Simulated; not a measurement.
# EuC2, a composed functional: a self-consistent calculation at fixed positions

Program: an electronic-structure code (development build), plane waves with its own PAW datasets. The cell is strained, with displaced atoms. It was generated, and needn't be a real material.

## Input

Lengths are in Å, energies in eV and positions fractional. Keys for the starting density, mixing and convergence are left out.

```yaml
crystal:
  lattice:
    - [-0.061621, 4.024056, 0.031112]
    - [4.078316, -0.061621, 0.002447]
    - [2.006394, 1.956376, -3.241041]
  atoms:
    - { symbol: Eu, position: [0.019104, 0.99544, 0.987307] }
    - { symbol: C, position: [0.391071, 0.411217, 0.187616] }
    - { symbol: C, position: [0.586696, 0.582181, 0.829237] }
kpoints:
  mp_grid: { grid: [5, 5, 6], shift: [0.0, 0.0, 0.5] }
magnetization:
  spin_polarized: false
scf:
  occupations: { method: gaussian, width: 0.0362 }
  lower_state_search: "off"
hamiltonian:
  pseudopotentials: { kind: paw }
  xc: { exchange: rpw86, correlation: lyp }
basis:
  ecutwfc: 420
```

## Result

- Free energy: -9324.9553 eV per cell, -3108.3184 eV per atom (its zero depends on the PAW datasets)
- Energy extrapolated to zero smearing: -9324.9518 eV per cell
- Valence electrons: 25
- k-points at the start of the run: 75
- Spin: not polarised

Electrons near each atom are the smooth valence density's integral over a sphere (radii in Å: Eu 1.40, C 1.06). The spheres may overlap, only waves up to 11 Å⁻¹ are summed, and the values aren't ionic charges.

| Atom | Electrons |
|---|---|
| Eu 1 | 14.65 |
| C 2 | 4.50 |
| C 3 | 4.49 |

Long-wave Fourier components of the smooth valence density, as the integral over the cell of the density times exp(-iG·r), in electrons:

| h k l | d, Å | Re | Im |
|---|---|---|---|
| 0 1 0 | 3.458 | 6.03 | 0.21 |
| 0 1 1 | 3.454 | 6.14 | 1.32 |
| 1 0 0 | 3.446 | 6.23 | -1.61 |
| 1 0 1 | 3.399 | 5.89 | -0.52 |
| 0 0 1 | 3.257 | 12.3 | 0.71 |
| 1 -1 0 | 2.908 | 14.1 | -1.15 |
| 1 1 1 | 2.821 | 13.8 | 0.07 |
| 1 -1 -1 | 2.180 | 7.63 | -1.42 |
| 1 -1 1 | 2.159 | 8.11 | -0.47 |
| 1 1 0 | 2.145 | 7.73 | -0.49 |
| 1 1 2 | 2.120 | 7.74 | 0.41 |
| 0 2 1 | 2.038 | 8.76 | 0.80 |
| 2 0 1 | 2.011 | 8.51 | -0.73 |
| 1 0 -1 | 1.923 | 5.72 | -1.07 |

A later search on this cell and these settings reached a state 18 meV per atom lower, so the state above isn't the ground state. Spin polarisation was switched off, and a magnetic state may lie much lower.
